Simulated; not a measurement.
# Ca11S12, PBE: a self-consistent calculation at fixed positions

Program: an electronic-structure code (development build), plane waves with its own PAW datasets. The cell is a crystal's, with a point defect. It was generated, and needn't be a real material.

## Input

Lengths are in Å, energies in eV and positions fractional. Keys for the starting density, mixing and convergence are left out.

```yaml
crystal:
  lattice:
    - [0.0, 5.75268466, 5.75268466]
    - [5.75268466, 0.0, 5.75268466]
    - [8.62902699, 8.62902699, 0.0]
  atoms:
    - { symbol: Ca, position: [0.0, 0.0, 0.333333333] }
    - { symbol: Ca, position: [0.0, 0.0, 0.666666667] }
    - { symbol: Ca, position: [0.0, 0.5, 0.0] }
    - { symbol: Ca, position: [0.0, 0.5, 0.333333333] }
    - { symbol: Ca, position: [0.0, 0.5, 0.666666667] }
    - { symbol: Ca, position: [0.5, 0.0, 0.0] }
    - { symbol: Ca, position: [0.5, 0.0, 0.333333333] }
    - { symbol: Ca, position: [0.5, 0.0, 0.666666667] }
    - { symbol: Ca, position: [0.5, 0.5, 0.0] }
    - { symbol: Ca, position: [0.5, 0.5, 0.333333333] }
    - { symbol: Ca, position: [0.5, 0.5, 0.666666667] }
    - { symbol: S, position: [0.25, 0.25, 0.166666667] }
    - { symbol: S, position: [0.25, 0.25, 0.5] }
    - { symbol: S, position: [0.250963758, 0.250963758, 0.832690828], spin: 0.1667 }
    - { symbol: S, position: [0.250963758, 0.749036242, 0.167309172], spin: 0.1667 }
    - { symbol: S, position: [0.25, 0.75, 0.5] }
    - { symbol: S, position: [0.250963758, 0.749036242, 0.832690828], spin: 0.1667 }
    - { symbol: S, position: [0.749036242, 0.250963758, 0.167309172], spin: 0.1667 }
    - { symbol: S, position: [0.75, 0.25, 0.5] }
    - { symbol: S, position: [0.749036242, 0.250963758, 0.832690828], spin: 0.1667 }
    - { symbol: S, position: [0.749036242, 0.749036242, 0.167309172], spin: 0.1667 }
    - { symbol: S, position: [0.75, 0.75, 0.5] }
    - { symbol: S, position: [0.75, 0.75, 0.833333333] }
kpoints:
  mp_grid: { grid: [3, 3, 2], shift: [0.5, 0.5, 0.5] }
magnetization:
  spin_polarized: true
scf:
  occupations: { method: fermi_dirac }
hamiltonian:
  pseudopotentials: { kind: paw }
  xc: pbe
basis:
  ecutwfc: 420
total_charge: -1
```

## Result

- Free energy: -30849.9884 eV per cell, -1341.3038 eV per atom (its zero depends on the PAW datasets)
- Energy extrapolated to zero smearing: -30849.8585 eV per cell
- Valence electrons: 183
- k-points at the start of the run: 6
- Spin: collinear, with every site's spin moment under 0.01 μB

Electrons near each atom are the smooth valence density's integral over a sphere (radii in Å: Ca 1.40, S 1.32). The spheres may overlap, only waves up to 11 Å⁻¹ are summed, and the values aren't ionic charges.

| Atom | Electrons |
|---|---|
| Ca 1 | 8.44 |
| Ca 2 | 8.44 |
| Ca 3 | 8.43 |
| Ca 4 | 8.44 |
| Ca 5 | 8.44 |
| Ca 6 | 8.43 |
| Ca 7 | 8.44 |
| Ca 8 | 8.44 |
| Ca 9 | 8.43 |
| Ca 10 | 8.46 |
| Ca 11 | 8.46 |
| S 12 | 5.39 |
| S 13 | 5.39 |
| S 14 | 5.32 |
| S 15 | 5.32 |
| S 16 | 5.39 |
| S 17 | 5.32 |
| S 18 | 5.32 |
| S 19 | 5.39 |
| S 20 | 5.32 |
| S 21 | 5.32 |
| S 22 | 5.39 |
| S 23 | 5.39 |

Long-wave Fourier components of the smooth valence density, as its integral over the cell times exp(-iG·r), in electrons:

| h k l | d, Å | Re | Im |
|---|---|---|---|
| 0 0 1 | 9.964 | -9.24 | 0.00 |
| 1 1 1 | 7.046 | -8.71 | 0.00 |
| 0 1 0 | 6.643 | -8.66 | 0.00 |
| 1 0 0 | 6.643 | -8.66 | 0.00 |
| 0 1 1 | 6.643 | -8.43 | 0.00 |
| 1 0 1 | 6.643 | -8.43 | 0.00 |
| 1 1 0 | 5.753 | -7.91 | 0.00 |
| 1 1 2 | 5.753 | -8.28 | 0.00 |
| 0 0 2 | 4.982 | -7.97 | 0.00 |
| 0 1 2 | 4.833 | -7.31 | 0.00 |
| 1 0 2 | 4.833 | -7.31 | 0.00 |
| 0 1 -1 | 4.833 | -7.62 | 0.00 |
| 1 0 -1 | 4.833 | -7.62 | 0.00 |
| 1 1 3 | 4.068 | -6.79 | 0.00 |

This state isn't known to be the ground state.
